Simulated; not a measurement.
# Ni2As2, r2SCAN +U: a self-consistent calculation at fixed positions

Program: an electronic-structure code (development build), plane waves with its own PAW datasets. The cell is a known structure type with other elements put in, at an estimated volume. It was generated, and needn't be a real material.

## Input

Lengths are in Å, energies in eV and positions fractional. Keys for the starting density, mixing and convergence are left out.

```yaml
crystal:
  lattice:
    - [5.03578059, 2.51789029, 2.51789029]
    - [2.51789029, 5.03578059, 2.51789029]
    - [2.51789029, 2.51789029, 5.03578059]
  atoms:
    - { symbol: Ni, position: [0.0, 0.0, 0.0], spin: 3.0 }
    - { symbol: Ni, position: [0.5, 0.5, 0.5], spin: 3.0 }
    - { symbol: As, position: [0.25, 0.25, 0.25] }
    - { symbol: As, position: [0.75, 0.75, 0.75] }
kpoints:
  mp_grid: { grid: [6, 6, 6], shift: [0.5, 0.5, 0.5] }
magnetization:
  spin_polarized: true
scf:
  occupations: { method: fermi_dirac, width: 0.0175 }
hamiltonian:
  pseudopotentials: { kind: paw }
  xc: r2scan
  hubbard:
    projectors: all-electron-ortho-atomic
    sites: [{ species: Ni, l: d, u_eff: 1.79 }]
basis:
  ecutwfc: 500
```

## Result

- Free energy: -21417.9848 eV per cell, -5354.4962 eV per atom (its zero depends on the PAW datasets)
- Energy extrapolated to zero smearing: -21417.9836 eV per cell
- Valence electrons: 66
- k-points at the start of the run: 28
- Spin: collinear
- Total spin moment of the cell: about 1.2 μB

Electrons near each atom are the smooth valence density's integral over a sphere (radii in Å: Ni 1.38, As 1.40). The spheres may overlap, only waves up to 11 Å⁻¹ are summed, and the values aren't ionic charges. The spin moments are the program's own, from other spheres that don't overlap.

| Atom | Electrons | Spin moment, μB |
|---|---|---|
| Ni 1 | 17.61 | 0.72 |
| Ni 2 | 17.61 | 0.72 |
| As 3 | 14.12 | -0.07 |
| As 4 | 14.12 | -0.07 |

Long-wave Fourier components of the smooth valence density, as the integral over the cell of the density times exp(-iG·r), in electrons:

| h k l | d, Å | Re | Im |
|---|---|---|---|
| 1 0 1 | 2.907 | 7.16 | 0.00 |
| 1 1 0 | 2.907 | 7.16 | 0.00 |
| 0 1 1 | 2.907 | 7.16 | 0.00 |
| 2 2 2 | 2.907 | 7.16 | 0.00 |
| 1 1 2 | 2.518 | 42.3 | 0.00 |
| 1 2 1 | 2.518 | 42.3 | 0.00 |
| 2 1 1 | 2.518 | 42.3 | 0.00 |
| 0 1 -1 | 1.780 | 31.5 | 0.00 |
| 1 0 -1 | 1.780 | 31.5 | 0.00 |
| 1 -1 0 | 1.780 | 31.5 | 0.00 |
| 2 3 3 | 1.780 | 31.6 | 0.00 |
| 3 3 2 | 1.780 | 31.6 | 0.00 |
| 3 2 3 | 1.780 | 31.6 | 0.00 |
| 0 0 2 | 1.518 | 5.64 | 0.00 |

This state isn't known to be the ground state.
